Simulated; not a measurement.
# Zr3InAu2Cd6, PBE: a self-consistent calculation at fixed positions

Program: an electronic-structure code (development build), plane waves with its own PAW datasets. The cell is a stack of two films. It was generated, and needn't be a real material.

## Input

Lengths are in Å, energies in eV and positions fractional. Keys for the starting density, mixing and convergence are left out.

```yaml
crystal:
  lattice:
    - [4.387959, 0.000544, -0.030995]
    - [-0.000551, -4.495872, 0.035814]
    - [-0.08409, -0.096019, 11.598075]
  atoms:
    - { symbol: Zr, position: [0.444147, 0.585897, 0.22906] }
    - { symbol: In, position: [0.923484, 0.101708, 0.212753] }
    - { symbol: Au, position: [0.944618, 0.600628, 0.077945] }
    - { symbol: Au, position: [0.418169, 0.084345, 0.077135] }
    - { symbol: Cd, position: [0.003403, 0.041821, 0.589239] }
    - { symbol: Cd, position: [0.991908, 0.074568, 0.922744] }
    - { symbol: Cd, position: [0.986367, 0.562489, 0.416531] }
    - { symbol: Cd, position: [0.0035, 0.543375, 0.748516] }
    - { symbol: Cd, position: [0.477796, 0.061388, 0.431706] }
    - { symbol: Cd, position: [0.499647, 0.057863, 0.7512] }
    - { symbol: Zr, position: [0.492179, 0.534304, 0.583056] }
    - { symbol: Zr, position: [0.503991, 0.559247, 0.917242] }
kpoints:
  mp_grid: { grid: [4, 4, 2], shift: [0.5, 0.5, 0.5] }
magnetization:
  spin_polarized: false
scf:
  occupations: { method: fermi_dirac }
  lower_state_search: "off"
hamiltonian:
  pseudopotentials: { kind: paw }
  xc: pbe
basis:
  ecutwfc: 420
```

## Result

- Free energy: -93975.1007 eV per cell, -7831.2584 eV per atom (its zero depends on the PAW datasets)
- Energy extrapolated to zero smearing: -93974.9566 eV per cell
- Valence electrons: 207
- k-points at the start of the run: 16
- Spin: not polarised

Electrons near each atom are the smooth valence density's integral over a sphere (radii in Å: Zr 1.40, In 1.40, Au 1.40, Cd 1.40). The spheres may overlap, only waves up to 11 Å⁻¹ are summed, and the values aren't ionic charges.

| Atom | Electrons |
|---|---|
| Zr 1 | 10.03 |
| In 2 | 11.69 |
| Au 3 | 18.12 |
| Au 4 | 18.14 |
| Cd 5 | 18.96 |
| Cd 6 | 19.00 |
| Cd 7 | 18.91 |
| Cd 8 | 19.01 |
| Cd 9 | 18.93 |
| Cd 10 | 18.99 |
| Zr 11 | 10.11 |
| Zr 12 | 10.07 |

Long-wave Fourier components of the smooth valence density, as its integral over the cell times exp(-iG·r), in electrons:

| h k l | d, Å | Re | Im |
|---|---|---|---|
| 0 0 1 | 11.596 | 3.05 | 11.2 |
| 0 0 2 | 5.798 | 11.9 | -7.43 |
| 0 1 0 | 4.495 | 15.5 | -8.43 |
| 1 0 0 | 4.388 | 17.9 | -1.57 |
| 0 1 1 | 4.215 | 5.50 | 5.63 |
| 0 1 -1 | 4.169 | -3.31 | -8.49 |
| 1 0 -1 | 4.123 | 2.14 | -4.20 |
| 1 0 1 | 4.084 | 3.33 | 6.34 |
| 0 0 3 | 3.865 | -6.46 | -29.5 |
| 0 1 2 | 3.581 | 9.95 | -6.09 |
| 0 1 -2 | 3.525 | 9.46 | 3.51 |
| 1 0 -2 | 3.523 | 6.81 | -0.13 |
| 1 0 2 | 3.475 | 4.10 | -4.98 |
| 1 -1 0 | 3.140 | -18.9 | -16.6 |

This state isn't known to be the ground state.
